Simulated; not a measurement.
# Fe4Co2O8, a composed functional: a self-consistent calculation at fixed positions

Program: an electronic-structure code (development build), plane waves with its own PAW datasets. The cell is a known structure type with other elements put in, at an estimated volume. It was generated, and needn't be a real material.

## Input

Lengths are in Å, energies in eV and positions fractional. Keys for the starting density, mixing and convergence are left out.

```yaml
crystal:
  lattice:
    - [0.0, 3.94447136, 3.94447136]
    - [3.94447136, 0.0, 3.94447136]
    - [3.94447136, 3.94447136, 0.0]
  atoms:
    - { symbol: Fe, position: [0.625, 0.625, 0.625] }
    - { symbol: Fe, position: [0.125, 0.625, 0.625] }
    - { symbol: Fe, position: [0.625, 0.625, 0.125] }
    - { symbol: Fe, position: [0.625, 0.125, 0.625] }
    - { symbol: Co, position: [0.0, 0.0, 0.0] }
    - { symbol: Co, position: [0.25, 0.25, 0.25] }
    - { symbol: O, position: [0.3686, 0.3686, 0.3686] }
    - { symbol: O, position: [0.3558, 0.8814, 0.8814] }
    - { symbol: O, position: [0.3686, 0.3686, 0.8942] }
    - { symbol: O, position: [0.8814, 0.3558, 0.8814] }
    - { symbol: O, position: [0.8942, 0.3686, 0.3686] }
    - { symbol: O, position: [0.8814, 0.8814, 0.8814] }
    - { symbol: O, position: [0.3686, 0.8942, 0.3686] }
    - { symbol: O, position: [0.8814, 0.8814, 0.3558] }
kpoints:
  mp_grid: { grid: [4, 4, 4], shift: [0.0, 0.0, 0.0] }
magnetization:
  spin_polarized: false
scf:
  occupations: { method: fermi_dirac }
  lower_state_search: "off"
hamiltonian:
  pseudopotentials: { kind: paw }
  xc:
    exchange: { pbe: { weight: 1.0, kappa: 1.102, mu: 0.2548 } }
    correlation: pbe
basis:
  ecutwfc: 420
```

## Result

- Free energy: -32828.7757 eV per cell, -2344.9125 eV per atom (its zero depends on the PAW datasets)
- Energy extrapolated to zero smearing: -32828.4803 eV per cell
- Valence electrons: 146
- k-points at the start of the run: 8
- Spin: not polarised

Electrons near each atom are the smooth valence density's integral over a sphere (radii in Å: Fe 1.40, Co 1.39, O 0.95). The spheres may overlap, only waves up to 11 Å⁻¹ are summed, and the values aren't ionic charges.

| Atom | Electrons |
|---|---|
| Fe 1 | 16.25 |
| Fe 2 | 16.25 |
| Fe 3 | 16.25 |
| Fe 4 | 16.25 |
| Co 5 | 20.43 |
| Co 6 | 20.43 |
| O 7 | 5.86 |
| O 8 | 5.86 |
| O 9 | 5.86 |
| O 10 | 5.86 |
| O 11 | 5.86 |
| O 12 | 5.86 |
| O 13 | 5.86 |
| O 14 | 5.86 |

Long-wave Fourier components of the smooth valence density, as its integral over the cell times exp(-iG·r), in electrons:

| h k l | d, Å | Re | Im |
|---|---|---|---|
| 0 0 1 | 4.555 | -2.80 | 2.80 |
| 0 1 0 | 4.555 | -2.80 | 2.80 |
| 1 0 0 | 4.555 | -2.80 | 2.80 |
| 1 1 1 | 4.555 | -2.80 | -2.80 |
| 0 1 -1 | 2.789 | 24.2 | 0.00 |
| 1 0 -1 | 2.789 | 24.2 | 0.00 |
| 1 1 2 | 2.789 | 24.2 | 0.00 |
| 1 2 1 | 2.789 | 24.2 | 0.00 |
| 1 -1 0 | 2.789 | 24.2 | 0.00 |
| 2 1 1 | 2.789 | 24.2 | 0.00 |
| 0 1 2 | 2.379 | 25.2 | 25.2 |
| 0 2 1 | 2.379 | 25.2 | 25.2 |
| 1 0 2 | 2.379 | 25.2 | 25.2 |
| 1 1 -1 | 2.379 | 25.2 | -25.2 |

This state isn't known to be the ground state.
